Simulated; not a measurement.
# Li3TbPd2, a composed functional: a self-consistent calculation at fixed positions

Program: an electronic-structure code (development build), plane waves with its own PAW datasets. The cell is a known structure type with other elements put in, at an estimated volume. It was generated, and needn't be a real material.

## Input

Lengths are in Å, energies in eV and positions fractional. Keys for the starting density, mixing and convergence are left out.

```yaml
crystal:
  lattice:
    - [4.090015, 0.0, 0.0]
    - [-2.045008, 3.54206, 0.0]
    - [0.0, 0.0, 6.475185]
  atoms:
    - { symbol: Li, position: [0.3333, 0.6667, 0.647], spin: 0.0 }
    - { symbol: Li, position: [0.6667, 0.3333, 0.353], spin: 0.0 }
    - { symbol: Li, position: [0.0, 0.0, 0.5], spin: 0.0 }
    - { symbol: Tb, position: [0.0, 0.0, 0.0], spin: 6.0 }
    - { symbol: Pd, position: [0.3333, 0.6667, 0.24492], spin: 1.0 }
    - { symbol: Pd, position: [0.6667, 0.3333, 0.75508], spin: 1.0 }
kpoints:
  mp_grid: { grid: [3, 3, 2], shift: [0, 0, 0] }
magnetization:
  spin_polarized: true
scf:
  occupations: { method: fermi_dirac }
hamiltonian:
  pseudopotentials: { kind: paw }
  xc:
    exchange: hjs_pbesol
    correlation: pbesol
    exx: { coeff: 0.272, omega: 0.268 }
basis:
  ecutwfc: 420
```

## Result

The hybrid ran on the mesh above. Its free energy and density were then corrected to a 5×5×3 mesh, by adding the change that a PBEsol run showed between the two meshes.

- Free energy: -24340.8626 eV per cell, -4056.8104 eV per atom (its zero depends on the PAW datasets)
- Valence electrons: 64
- k-points at the start of the run: 8
- Spin: collinear
- Total spin moment of the cell: about 7.1 μB

Electrons near each atom are the smooth valence density's integral over a sphere (radii in Å: Li 1.40, Tb 1.40, Pd 1.40). The spheres may overlap, only waves up to 11 Å⁻¹ are summed, and the values aren't ionic charges. The spin moments are the program's own, from other spheres that don't overlap.

| Atom | Electrons | Spin moment, μB |
|---|---|---|
| Li 1 | 3.17 | 0.04 |
| Li 2 | 3.17 | 0.04 |
| Li 3 | 2.87 | 0.04 |
| Tb 4 | 16.75 | 6.21 |
| Pd 5 | 17.45 | 0.03 |
| Pd 6 | 17.45 | 0.03 |

Long-wave Fourier components of the smooth valence density, as its integral over the cell times exp(-iG·r), in electrons:

| h k l | d, Å | Re | Im |
|---|---|---|---|
| 0 0 1 | 6.475 | 11.9 | 0.00 |
| 0 1 0 | 3.542 | -0.32 | 0.00 |
| 1 0 0 | 3.542 | -0.32 | 0.00 |
| 1 -1 0 | 3.542 | -0.34 | 0.00 |
| 0 0 2 | 3.238 | -11.8 | 0.00 |
| 0 1 1 | 3.107 | 28.8 | 0.00 |
| 0 1 -1 | 3.107 | -7.54 | 0.00 |
| 1 0 1 | 3.107 | -7.54 | 0.00 |
| 1 0 -1 | 3.107 | 28.8 | 0.00 |
| 1 -1 1 | 3.107 | 28.8 | 0.00 |
| 1 -1 -1 | 3.107 | -7.54 | 0.00 |
| 0 1 2 | 2.390 | 24.5 | 0.00 |
| 0 1 -2 | 2.390 | 17.0 | 0.00 |
| 1 0 2 | 2.390 | 17.0 | 0.00 |

This state isn't known to be the ground state. An open f shell has many self-consistent states, and a run often ends in a higher one.
